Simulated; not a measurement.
# Hg3Sr3O6, PBEsol: a self-consistent calculation at fixed positions

Program: an electronic-structure code (development build), plane waves with its own PAW datasets. The cell is a known structure type with other elements put in, at an estimated volume, with no exact symmetry. It was generated, and needn't be a real material.

## Input

Lengths are in Å, energies in eV and positions fractional. Keys for the starting density, mixing and convergence are left out.

```yaml
crystal:
  lattice:
    - [3.79930714, 0.00792122, -0.01005876]
    - [-1.89279404, 3.28395345, 0.00102125]
    - [-0.04983474, -0.0229315, 18.73058728]
  atoms:
    - { symbol: Hg, position: [0.388636, 0.006233, 0.668266] }
    - { symbol: Hg, position: [0.001812, 0.375592, 0.335219] }
    - { symbol: Hg, position: [0.617628, 0.617276, 0.00416] }
    - { symbol: Sr, position: [0.36227, 0.006371, 0.168076] }
    - { symbol: Sr, position: [0.051506, 0.413434, 0.832689] }
    - { symbol: Sr, position: [0.647383, 0.621396, 0.503605] }
    - { symbol: O, position: [0.609476, 0.602115, 0.114542] }
    - { symbol: O, position: [0.381038, 0.043851, 0.765974] }
    - { symbol: O, position: [0.000155, 0.368529, 0.433586] }
    - { symbol: O, position: [0.600935, 0.610366, 0.903727] }
    - { symbol: O, position: [0.000476, 0.366235, 0.226432] }
    - { symbol: O, position: [0.347427, 0.98657, 0.561702] }
kpoints:
  mp_grid: { grid: [6, 6, 1], shift: [0.0, 0.5, 0.5] }
magnetization:
  spin_polarized: false
scf:
  occupations: { method: fermi_dirac }
hamiltonian:
  pseudopotentials: { kind: paw }
  xc: pbesol
basis:
  ecutwfc: 420
```

## Result

- Free energy: -54849.8935 eV per cell, -4570.8245 eV per atom (its zero depends on the PAW datasets)
- Energy extrapolated to zero smearing: -54849.8933 eV per cell
- Valence electrons: 126
- k-points at the start of the run: 18
- Spin: not polarised

Electrons near each atom are the smooth valence density's integral over a sphere (radii in Å: Hg 1.40, Sr 1.40, O 0.95). The spheres may overlap, only waves up to 11 Å⁻¹ are summed, and the values aren't ionic charges.

| Atom | Electrons |
|---|---|
| Hg 1 | 19.03 |
| Hg 2 | 18.97 |
| Hg 3 | 18.87 |
| Sr 4 | 8.28 |
| Sr 5 | 8.16 |
| Sr 6 | 8.17 |
| O 7 | 5.61 |
| O 8 | 5.73 |
| O 9 | 5.72 |
| O 10 | 5.70 |
| O 11 | 5.61 |
| O 12 | 5.64 |

Long-wave Fourier components of the smooth valence density, as the integral over the cell of the density times exp(-iG·r), in electrons:

| h k l | d, Å | Re | Im |
|---|---|---|---|
| 0 0 1 | 18.730 | -0.25 | -0.84 |
| 0 0 2 | 9.365 | -0.58 | -1.61 |
| 0 0 3 | 6.243 | 15.8 | -1.52 |
| 0 0 4 | 4.683 | -0.13 | 1.59 |
| 0 0 5 | 3.746 | 0.98 | 3.37 |
| 1 0 0 | 3.296 | -12.5 | -2.53 |
| 0 1 0 | 3.288 | -13.6 | -2.31 |
| 1 -1 0 | 3.284 | -9.76 | -1.08 |
| 1 0 -1 | 3.249 | -25.5 | 37.9 |
| 1 0 1 | 3.243 | -4.61 | -9.58 |
| 0 1 -1 | 3.240 | -5.83 | -6.93 |
| 0 1 1 | 3.237 | -23.6 | 38.2 |
| 1 -1 -1 | 3.236 | 8.00 | 1.15 |
| 1 -1 1 | 3.233 | 45.8 | 0.17 |

This state isn't known to be the ground state.
